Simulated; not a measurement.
# In4Au2Ca2, PBE: a self-consistent calculation at fixed positions

Program: an electronic-structure code (development build), plane waves with its own PAW datasets. The cell is strained, with displaced atoms. It was generated, and needn't be a real material.

## Input

Lengths are in Å, energies in eV and positions fractional. Keys for the starting density, mixing and convergence are left out.

```yaml
crystal:
  lattice:
    - [4.440465, -0.058553, -0.143638]
    - [2.289185, -5.248951, 0.00019]
    - [0.239115, 0.101795, -7.845496]
  atoms:
    - { symbol: In, position: [0.382013, 0.242011, 0.939316] }
    - { symbol: In, position: [0.637668, 0.697146, 0.447304] }
    - { symbol: In, position: [0.701031, 0.704508, 0.030159] }
    - { symbol: In, position: [0.401779, 0.247409, 0.559642] }
    - { symbol: Au, position: [0.794751, 0.463494, 0.740607] }
    - { symbol: Au, position: [0.235707, 0.619833, 0.271322] }
    - { symbol: Ca, position: [0.007911, 0.934891, 0.764407] }
    - { symbol: Ca, position: [0.830851, 0.209131, 0.265087] }
kpoints:
  mp_grid: { grid: [5, 4, 3], shift: [0.5, 0.5, 0.0] }
magnetization:
  spin_polarized: false
scf:
  occupations: { method: fermi_dirac }
  lower_state_search: "off"
hamiltonian:
  pseudopotentials: { kind: paw }
  xc: pbe
basis:
  ecutwfc: 420
```

## Result

- Free energy: -52325.6867 eV per cell, -6540.7108 eV per atom (its zero depends on the PAW datasets)
- Energy extrapolated to zero smearing: -52325.6344 eV per cell
- Valence electrons: 110
- k-points at the start of the run: 30
- Spin: not polarised

Electrons near each atom are the smooth valence density's integral over a sphere (radii in Å: In 1.40, Au 1.40, Ca 1.40). The spheres may overlap, only waves up to 11 Å⁻¹ are summed, and the values aren't ionic charges.

| Atom | Electrons |
|---|---|
| In 1 | 11.55 |
| In 2 | 11.70 |
| In 3 | 11.58 |
| In 4 | 11.60 |
| Au 5 | 18.04 |
| Au 6 | 18.00 |
| Ca 7 | 8.57 |
| Ca 8 | 8.58 |

Long-wave Fourier components of the smooth valence density, as its integral over the cell times exp(-iG·r), in electrons:

| h k l | d, Å | Re | Im |
|---|---|---|---|
| 0 0 1 | 7.831 | -3.03 | 2.79 |
| 0 1 0 | 5.217 | -23.8 | 1.82 |
| 0 1 -1 | 4.399 | -12.4 | -2.64 |
| 0 1 1 | 4.287 | 18.9 | 3.13 |
| 1 1 0 | 4.121 | -3.51 | -1.45 |
| 1 0 0 | 4.040 | -8.01 | 9.57 |
| 0 0 2 | 3.916 | -11.9 | 6.97 |
| 1 1 1 | 3.721 | 7.07 | -9.58 |
| 1 0 1 | 3.695 | -9.43 | 4.84 |
| 1 1 -1 | 3.577 | -16.8 | 11.7 |
| 1 0 -1 | 3.494 | 15.6 | -1.58 |
| 0 1 -2 | 3.175 | 13.7 | -0.32 |
| 0 1 2 | 3.090 | 6.30 | -0.88 |
| 1 0 2 | 2.913 | -23.1 | -0.52 |

This state isn't known to be the ground state.
